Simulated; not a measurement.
# NbMoF6Ag2Ge2Ca, a composed functional: a self-consistent calculation at fixed positions

Program: an electronic-structure code (development build), plane waves with its own PAW datasets. The cell is a stack of two films. It was generated, and needn't be a real material.

## Input

Lengths are in Å, energies in eV and positions fractional. Keys for the starting density, mixing and convergence are left out.

```yaml
crystal:
  lattice:
    - [5.817196, -0.091337, 0.147498]
    - [2.826224, 5.492234, 0.074204]
    - [0.209545, 0.000716, 8.292412]
  atoms:
    - { symbol: Nb, position: [0.32358, 0.464085, 0.055977] }
    - { symbol: Mo, position: [0.969418, 0.165291, 0.315215] }
    - { symbol: F, position: [0.650273, 0.322773, 0.179978] }
    - { symbol: F, position: [0.151732, 0.316777, 0.193181] }
    - { symbol: F, position: [0.300848, 0.019858, 0.44811] }
    - { symbol: F, position: [0.799004, 0.015165, 0.451629] }
    - { symbol: F, position: [0.789425, 0.562277, 0.464395] }
    - { symbol: F, position: [0.167231, 0.762721, 0.159584] }
    - { symbol: Ag, position: [0.967008, 0.226233, 0.64155] }
    - { symbol: Ag, position: [0.470467, 0.215518, 0.635989] }
    - { symbol: Ge, position: [0.357721, 0.948884, 0.830829] }
    - { symbol: Ge, position: [0.585925, 0.506503, 0.832867] }
    - { symbol: Ca, position: [0.968748, 0.717634, 0.821286] }
kpoints:
  mp_grid: { grid: [4, 3, 2], shift: [0.0, 0.5, 0.5] }
magnetization:
  spin_polarized: false
scf:
  occupations: { method: fermi_dirac }
  lower_state_search: "off"
hamiltonian:
  pseudopotentials: { kind: paw }
  xc: { exchange: { rpw86: 0.18, rpbe: 0.82 }, correlation: pbe }
basis:
  ecutwfc: 420
```

## Result

- Free energy: -40042.8115 eV per cell, -3080.2163 eV per atom (its zero depends on the PAW datasets)
- Energy extrapolated to zero smearing: -40042.6004 eV per cell
- Valence electrons: 145
- k-points at the start of the run: 12
- Spin: not polarised

Electrons near each atom are the smooth valence density's integral over a sphere (radii in Å: Nb 1.40, Mo 1.40, F 0.96, Ag 1.40, Ge 1.40, Ca 1.40). The spheres may overlap, only waves up to 11 Å⁻¹ are summed, and the values aren't ionic charges.

| Atom | Electrons |
|---|---|
| Nb 1 | 11.82 |
| Mo 2 | 12.71 |
| F 3 | 6.74 |
| F 4 | 6.82 |
| F 5 | 6.67 |
| F 6 | 6.72 |
| F 7 | 6.59 |
| F 8 | 6.74 |
| Ag 9 | 18.10 |
| Ag 10 | 18.00 |
| Ge 11 | 12.85 |
| Ge 12 | 13.13 |
| Ca 13 | 8.47 |

Long-wave Fourier components of the smooth valence density, as its integral over the cell times exp(-iG·r), in electrons:

| h k l | d, Å | Re | Im |
|---|---|---|---|
| 0 0 1 | 8.284 | -11.0 | 18.9 |
| 0 1 0 | 5.536 | 1.30 | -36.6 |
| 1 0 0 | 5.210 | 0.40 | -7.52 |
| 1 1 0 | 5.081 | 13.5 | -12.4 |
| 0 1 1 | 4.606 | -23.9 | 27.1 |
| 0 1 -1 | 4.600 | -23.2 | 21.6 |
| 1 0 1 | 4.502 | -16.3 | -37.4 |
| 1 1 1 | 4.420 | 15.5 | 3.53 |
| 1 0 -1 | 4.324 | -9.51 | 0.79 |
| 1 1 -1 | 4.247 | 2.74 | 20.1 |
| 0 0 2 | 4.142 | -16.7 | -7.39 |
| 0 1 2 | 3.319 | -33.2 | 17.2 |
| 1 0 2 | 3.316 | -15.2 | 0.47 |
| 0 1 -2 | 3.314 | 31.1 | -0.12 |

This state isn't known to be the ground state.
